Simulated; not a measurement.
# Ce2Bi2Rh2, PBE: a self-consistent calculation at fixed positions

Program: an electronic-structure code (development build), plane waves with its own PAW datasets. The cell is a known structure type with other elements put in, at an estimated volume. It was generated, and needn't be a real material.

## Input

Lengths are in Å, energies in eV and positions fractional. Keys for the starting density, mixing and convergence are left out.

```yaml
crystal:
  lattice:
    - [4.56639869, 0.0, 0.0]
    - [0.0, 4.56639869, 0.0]
    - [0.0, 0.0, 7.62310737]
  atoms:
    - { symbol: Ce, position: [0.25, 0.25, 0.679] }
    - { symbol: Ce, position: [0.75, 0.75, 0.321] }
    - { symbol: Bi, position: [0.25, 0.25, 0.175] }
    - { symbol: Bi, position: [0.75, 0.75, 0.825] }
    - { symbol: Rh, position: [0.75, 0.25, 0.0] }
    - { symbol: Rh, position: [0.25, 0.75, 0.0] }
kpoints:
  mp_grid: { grid: [4, 4, 3], shift: [0.0, 0.0, 0.0] }
magnetization:
  spin_polarized: true
scf:
  occupations: { method: fermi_dirac }
hamiltonian:
  pseudopotentials: { kind: paw }
  xc: pbe
basis:
  ecutwfc: 420
```

## Result

- Free energy: -50752.3379 eV per cell, -8458.7230 eV per atom (its zero depends on the PAW datasets)
- Energy extrapolated to zero smearing: -50752.0770 eV per cell
- Valence electrons: 88
- k-points at the start of the run: 12
- Spin: collinear
- Total spin moment of the cell: about 3.1 μB

Electrons near each atom are the smooth valence density's integral over a sphere (radii in Å: Ce 1.40, Bi 1.40, Rh 1.40). The spheres may overlap, only waves up to 11 Å⁻¹ are summed, and the values aren't ionic charges. The spin moments are the program's own, from other spheres that don't overlap.

| Atom | Electrons | Spin moment, μB |
|---|---|---|
| Ce 1 | 9.27 | 1.12 |
| Ce 2 | 9.27 | 1.12 |
| Bi 3 | 13.11 | 0.00 |
| Bi 4 | 13.11 | 0.00 |
| Rh 5 | 16.40 | 0.09 |
| Rh 6 | 16.40 | 0.09 |

Long-wave Fourier components of the smooth valence density, as its integral over the cell times exp(-iG·r), in electrons:

| h k l | d, Å | Re | Im |
|---|---|---|---|
| 0 0 1 | 7.623 | 35.0 | 0.00 |
| 0 1 1 | 3.917 | -6.04 | 0.00 |
| 0 1 -1 | 3.917 | 6.04 | 0.00 |
| 1 0 1 | 3.917 | -6.04 | 0.00 |
| 1 0 -1 | 3.917 | 6.04 | 0.00 |
| 0 0 2 | 3.812 | 5.57 | 0.00 |
| 1 1 0 | 3.229 | -4.38 | 0.00 |
| 1 -1 0 | 3.229 | 4.38 | 0.00 |
| 1 1 1 | 2.973 | 18.1 | 0.00 |
| 1 1 -1 | 2.973 | 18.1 | 0.00 |
| 1 -1 1 | 2.973 | -18.1 | 0.00 |
| 1 -1 -1 | 2.973 | -18.1 | 0.00 |
| 0 1 2 | 2.926 | -19.1 | 0.00 |
| 0 1 -2 | 2.926 | 19.1 | 0.00 |

This state isn't known to be the ground state. An open f shell has many self-consistent states, and a run often ends in a higher one.
